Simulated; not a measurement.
# F6ReNa2, a composed functional: a self-consistent calculation at fixed positions

Program: an electronic-structure code (development build), plane waves with its own PAW datasets. The cell is a known structure type with other elements put in, at an estimated volume. It was generated, and needn't be a real material.

## Input

Lengths are in Å, energies in eV and positions fractional. Keys for the starting density, mixing and convergence are left out.

```yaml
crystal:
  lattice:
    - [2.69634924, 4.67020983, 0.0]
    - [-2.69634924, 4.67020983, 0.0]
    - [0.0, 0.0, 4.22958467]
  atoms:
    - { symbol: F, position: [0.1617, 0.6766, 0.7724] }
    - { symbol: F, position: [0.1617, 0.1617, 0.7724] }
    - { symbol: F, position: [0.6766, 0.1617, 0.7724] }
    - { symbol: F, position: [0.8383, 0.3234, 0.2276] }
    - { symbol: F, position: [0.3234, 0.8383, 0.2276] }
    - { symbol: F, position: [0.8383, 0.8383, 0.2276] }
    - { symbol: Re, position: [0.0, 0.0, 0.0] }
    - { symbol: Na, position: [0.3333, 0.3334, 0.3007] }
    - { symbol: Na, position: [0.6667, 0.6666, 0.6993] }
kpoints:
  mp_grid: { grid: [4, 4, 4], shift: [0.0, 0.0, 0.0] }
magnetization:
  spin_polarized: false
scf:
  occupations: { method: cold, width: 0.0438 }
  lower_state_search: "off"
hamiltonian:
  pseudopotentials: { kind: paw }
  xc: { exchange: r2scan, correlation: pbe }
basis:
  ecutwfc: 500
```

## Result

- Free energy: -18716.4183 eV per cell, -2079.6020 eV per atom (its zero depends on the PAW datasets)
- Energy extrapolated to zero smearing: -18716.4168 eV per cell
- Valence electrons: 75
- k-points at the start of the run: 24
- Spin: not polarised

Electrons near each atom are the smooth valence density's integral over a sphere (radii in Å: F 0.96, Re 1.40, Na 1.40). The spheres may overlap, only waves up to 11 Å⁻¹ are summed, and the values aren't ionic charges.

| Atom | Electrons |
|---|---|
| F 1 | 6.90 |
| F 2 | 6.90 |
| F 3 | 6.90 |
| F 4 | 6.90 |
| F 5 | 6.90 |
| F 6 | 6.90 |
| Re 7 | 16.32 |
| Na 8 | 8.15 |
| Na 9 | 8.15 |

Long-wave Fourier components of the smooth valence density, as its integral over the cell times exp(-iG·r), in electrons:

| h k l | d, Å | Re | Im |
|---|---|---|---|
| 0 1 0 | 4.670 | 11.4 | 0.00 |
| 1 0 0 | 4.670 | 11.4 | 0.00 |
| 1 1 0 | 4.670 | 11.4 | 0.00 |
| 0 0 1 | 4.230 | 11.2 | 0.00 |
| 0 1 1 | 3.135 | 9.45 | 0.00 |
| 0 1 -1 | 3.135 | 13.6 | 0.00 |
| 1 0 1 | 3.135 | 9.44 | 0.00 |
| 1 0 -1 | 3.135 | 13.6 | 0.00 |
| 1 1 1 | 3.135 | 13.6 | 0.00 |
| 1 1 -1 | 3.135 | 9.44 | 0.00 |
| 1 2 0 | 2.696 | 9.78 | 0.00 |
| 1 -1 0 | 2.696 | 9.78 | 0.00 |
| 2 1 0 | 2.696 | 9.78 | 0.00 |
| 0 2 0 | 2.335 | -13.7 | 0.00 |

This state isn't known to be the ground state.
